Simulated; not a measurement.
# Sn8Ir2Li2, a composed functional: a self-consistent calculation at fixed positions

Program: an electronic-structure code (development build), plane waves with its own PAW datasets. The cell is a crystal's, with a point defect. It was generated, and needn't be a real material.

## Input

Lengths are in Å, energies in eV and positions fractional. Keys for the starting density, mixing and convergence are left out.

```yaml
crystal:
  lattice:
    - [-0.122555, 6.453906, 0.015305]
    - [6.768878, -0.122555, 0.070095]
    - [3.262891, 3.152516, -5.645858]
  atoms:
    - { symbol: Sn, position: [0.272124, 0.25102, 0.489814] }
    - { symbol: Ir, position: [0.744127, 0.775038, 0.4901] }
    - { symbol: Sn, position: [0.723417, 0.508736, 0.256584] }
    - { symbol: Sn, position: [0.479009, 0.034887, 0.314082] }
    - { symbol: Sn, position: [0.028447, 0.212374, 0.279168] }
    - { symbol: Sn, position: [0.171815, 0.717281, 0.291667] }
    - { symbol: Sn, position: [0.830265, 0.266795, 0.720316] }
    - { symbol: Sn, position: [0.987339, 0.820491, 0.699216] }
    - { symbol: Ir, position: [0.489831, 0.944316, 0.745821] }
    - { symbol: Sn, position: [0.284995, 0.478856, 0.752963] }
    - { symbol: Li, position: [0.034345, 3.7e-05, 0.991915] }
    - { symbol: Li, position: [0.521131, 0.484257, 0.983892] }
kpoints:
  mp_grid: { grid: [3, 3, 3], shift: [0.5, 0.5, 0.5] }
magnetization:
  spin_polarized: false
scf:
  occupations: { method: fermi_dirac, width: 0.0868 }
  lower_state_search: "off"
hamiltonian:
  pseudopotentials: { kind: paw }
  xc: { exchange: r2scan, correlation: pbesol }
basis:
  ecutwfc: 500
```

## Result

- Free energy: -72711.8792 eV per cell, -6059.3233 eV per atom (its zero depends on the PAW datasets)
- Energy extrapolated to zero smearing: -72711.8122 eV per cell
- Valence electrons: 152
- k-points at the start of the run: 14
- Spin: not polarised

Electrons near each atom are the smooth valence density's integral over a sphere (radii in Å: Sn 1.40, Ir 1.40, Li 1.40). The spheres may overlap, only waves up to 11 Å⁻¹ are summed, and the values aren't ionic charges.

| Atom | Electrons |
|---|---|
| Sn 1 | 12.78 |
| Ir 2 | 16.08 |
| Sn 3 | 12.29 |
| Sn 4 | 12.49 |
| Sn 5 | 12.42 |
| Sn 6 | 12.30 |
| Sn 7 | 12.28 |
| Sn 8 | 12.40 |
| Ir 9 | 15.83 |
| Sn 10 | 12.26 |
| Li 11 | 2.82 |
| Li 12 | 2.84 |

Long-wave Fourier components of the smooth valence density, as its integral over the cell times exp(-iG·r), in electrons:

| h k l | d, Å | Re | Im |
|---|---|---|---|
| 0 1 0 | 5.869 | 8.31 | 3.07 |
| 0 1 1 | 5.761 | -11.7 | 2.00 |
| 0 0 1 | 5.688 | -37.4 | 2.36 |
| 1 0 0 | 5.624 | 1.45 | -0.79 |
| 1 0 1 | 5.598 | -1.47 | -6.89 |
| 1 -1 0 | 4.757 | 0.84 | 1.53 |
| 1 1 1 | 4.584 | 5.60 | -2.36 |
| 1 -1 1 | 3.669 | -25.7 | -1.27 |
| 1 -1 -1 | 3.630 | 2.67 | 2.90 |
| 1 1 0 | 3.601 | -16.4 | -1.57 |
| 1 1 2 | 3.538 | -14.9 | -1.24 |
| 0 2 1 | 3.382 | -2.90 | 1.55 |
| 0 1 -1 | 3.338 | -3.24 | -7.71 |
| 0 1 2 | 3.278 | 2.06 | 4.88 |

This state isn't known to be the ground state.
